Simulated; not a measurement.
# Au2GaSeS4, r2SCAN: a self-consistent calculation at fixed positions

Program: an electronic-structure code (development build), plane waves with its own PAW datasets. The cell is a known structure type with other elements put in, then strained and with its atoms displaced. It was generated, and needn't be a real material.

## Input

Lengths are in Å, energies in eV and positions fractional. Keys for the starting density, mixing and convergence are left out.

```yaml
crystal:
  lattice:
    - [-0.061676, 5.507864, -0.103354]
    - [6.037062, -0.061676, 0.080084]
    - [2.908639, 2.825119, -5.38078]
  atoms:
    - { symbol: Au, position: [0.757239, 0.230399, 0.511824] }
    - { symbol: Au, position: [0.258358, 0.732984, 0.485541] }
    - { symbol: Ga, position: [0.981416, 0.001862, 0.00292] }
    - { symbol: Se, position: [0.470437, 0.499568, 0.00322] }
    - { symbol: S, position: [0.650049, 0.613709, 0.239823] }
    - { symbol: S, position: [0.359517, 0.889151, 0.741153] }
    - { symbol: S, position: [0.10985, 0.097511, 0.283563] }
    - { symbol: S, position: [0.861427, 0.390453, 0.754467] }
kpoints:
  mp_grid: { grid: [4, 4, 4], shift: [0.5, 0.0, 0.5] }
magnetization:
  spin_polarized: false
scf:
  occupations: { method: cold, width: 0.0173 }
  lower_state_search: "off"
hamiltonian:
  pseudopotentials: { kind: paw }
  xc: r2scan
basis:
  ecutwfc: 500
```

## Result

- Free energy: -39217.4446 eV per cell, -4902.1806 eV per atom (its zero depends on the PAW datasets)
- Energy extrapolated to zero smearing: -39217.4445 eV per cell
- Valence electrons: 91
- k-points at the start of the run: 32
- Spin: not polarised

Electrons near each atom are the smooth valence density's integral over a sphere (radii in Å: Au 1.40, Ga 1.40, Se 1.40, S 1.32). The spheres may overlap, only waves up to 11 Å⁻¹ are summed, and the values aren't ionic charges.

| Atom | Electrons |
|---|---|
| Au 1 | 18.01 |
| Au 2 | 17.96 |
| Ga 3 | 11.89 |
| Se 4 | 14.82 |
| S 5 | 5.35 |
| S 6 | 5.38 |
| S 7 | 5.42 |
| S 8 | 5.38 |

Long-wave Fourier components of the smooth valence density, as its integral over the cell times exp(-iG·r), in electrons:

| h k l | d, Å | Re | Im |
|---|---|---|---|
| 0 0 1 | 5.365 | -7.90 | -0.64 |
| 0 1 0 | 5.322 | -2.01 | 0.30 |
| 0 1 1 | 5.199 | -1.08 | 0.50 |
| 1 0 1 | 4.973 | -4.59 | -0.67 |
| 1 0 0 | 4.825 | -1.60 | -0.53 |
| 1 -1 0 | 4.109 | -5.94 | 5.78 |
| 1 1 1 | 4.025 | -5.98 | 0.83 |
| 1 -1 1 | 3.338 | 45.7 | -12.9 |
| 1 1 2 | 3.234 | 45.1 | 15.9 |
| 1 1 0 | 3.206 | 45.5 | -6.61 |
| 1 -1 -1 | 3.191 | 43.8 | 10.5 |
| 0 1 -1 | 3.114 | -4.98 | 0.00 |
| 1 0 2 | 3.051 | 2.47 | -0.22 |
| 0 1 2 | 3.040 | -4.31 | -0.09 |

This state isn't known to be the ground state.
